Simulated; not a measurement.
# Ga2W2As4K4, a composed functional: a self-consistent calculation at fixed positions

Program: an electronic-structure code (development build), plane waves with its own PAW datasets. The cell is a known structure type with other elements put in, then strained and with its atoms displaced. It was generated, and needn't be a real material.

## Input

Lengths are in Å, energies in eV and positions fractional. Keys for the starting density, mixing and convergence are left out.

```yaml
crystal:
  lattice:
    - [0.034262, 0.029763, 6.422568]
    - [6.537695, -0.081276, 0.035093]
    - [3.162337, 7.102975, -3.160212]
  atoms:
    - { symbol: Ga, position: [0.744599, 0.482059, 0.000661] }
    - { symbol: Ga, position: [0.269163, 0.51674, 0.998107] }
    - { symbol: W, position: [0.244276, 0.989838, 0.000203] }
    - { symbol: W, position: [0.743606, 0.02247, 0.983618] }
    - { symbol: As, position: [0.594187, 0.612852, 0.185097] }
    - { symbol: As, position: [0.396878, 0.38389, 0.820487] }
    - { symbol: As, position: [0.913078, 0.787278, 0.821382] }
    - { symbol: As, position: [0.073949, 0.209624, 0.195978] }
    - { symbol: K, position: [0.812379, 0.412381, 0.643952] }
    - { symbol: K, position: [0.180348, 0.590963, 0.344536] }
    - { symbol: K, position: [0.664146, 0.073719, 0.339735] }
    - { symbol: K, position: [0.322241, 0.93154, 0.663175] }
kpoints:
  mp_grid: { grid: [3, 3, 3], shift: [0.5, 0.5, 0.0] }
magnetization:
  spin_polarized: false
scf:
  occupations: { method: cold, width: 0.0387 }
  lower_state_search: "off"
hamiltonian:
  pseudopotentials: { kind: paw }
  xc:
    exchange: { pbe: { weight: 1.0, kappa: 0.525, mu: 0.1447 } }
    correlation: pbesol
basis:
  ecutwfc: 420
```

## Result

- Free energy: -53430.0377 eV per cell, -4452.5031 eV per atom (its zero depends on the PAW datasets)
- Energy extrapolated to zero smearing: -53430.0376 eV per cell
- Valence electrons: 150
- k-points at the start of the run: 14
- Spin: not polarised

Electrons near each atom are the smooth valence density's integral over a sphere (radii in Å: Ga 1.40, W 1.40, As 1.40, K 1.40). The spheres may overlap, only waves up to 11 Å⁻¹ are summed, and the values aren't ionic charges.

| Atom | Electrons |
|---|---|
| Ga 1 | 12.32 |
| Ga 2 | 12.32 |
| W 3 | 12.08 |
| W 4 | 12.08 |
| As 5 | 14.17 |
| As 6 | 14.21 |
| As 7 | 14.13 |
| As 8 | 14.07 |
| K 9 | 7.89 |
| K 10 | 7.89 |
| K 11 | 7.89 |
| K 12 | 7.91 |

Long-wave Fourier components of the smooth valence density, as its integral over the cell times exp(-iG·r), in electrons:

| h k l | d, Å | Re | Im |
|---|---|---|---|
| 0 0 1 | 7.157 | 53.3 | 0.31 |
| 0 1 0 | 6.002 | -12.5 | -1.24 |
| 0 1 1 | 5.890 | -12.1 | 1.69 |
| 1 0 0 | 5.880 | -1.27 | 0.25 |
| 1 0 -1 | 5.839 | -2.95 | 0.53 |
| 1 1 0 | 4.606 | 6.72 | -0.27 |
| 1 -1 -1 | 4.556 | -4.45 | -0.66 |
| 0 1 -1 | 3.900 | -0.78 | -0.81 |
| 1 1 -1 | 3.892 | 27.1 | 2.78 |
| 1 -1 0 | 3.886 | 16.4 | -0.14 |
| 1 1 1 | 3.854 | -17.5 | 0.23 |
| 1 0 1 | 3.847 | -0.23 | -0.23 |
| 1 0 -2 | 3.812 | -3.89 | 0.50 |
| 0 1 2 | 3.808 | -1.97 | 2.16 |

This state isn't known to be the ground state.
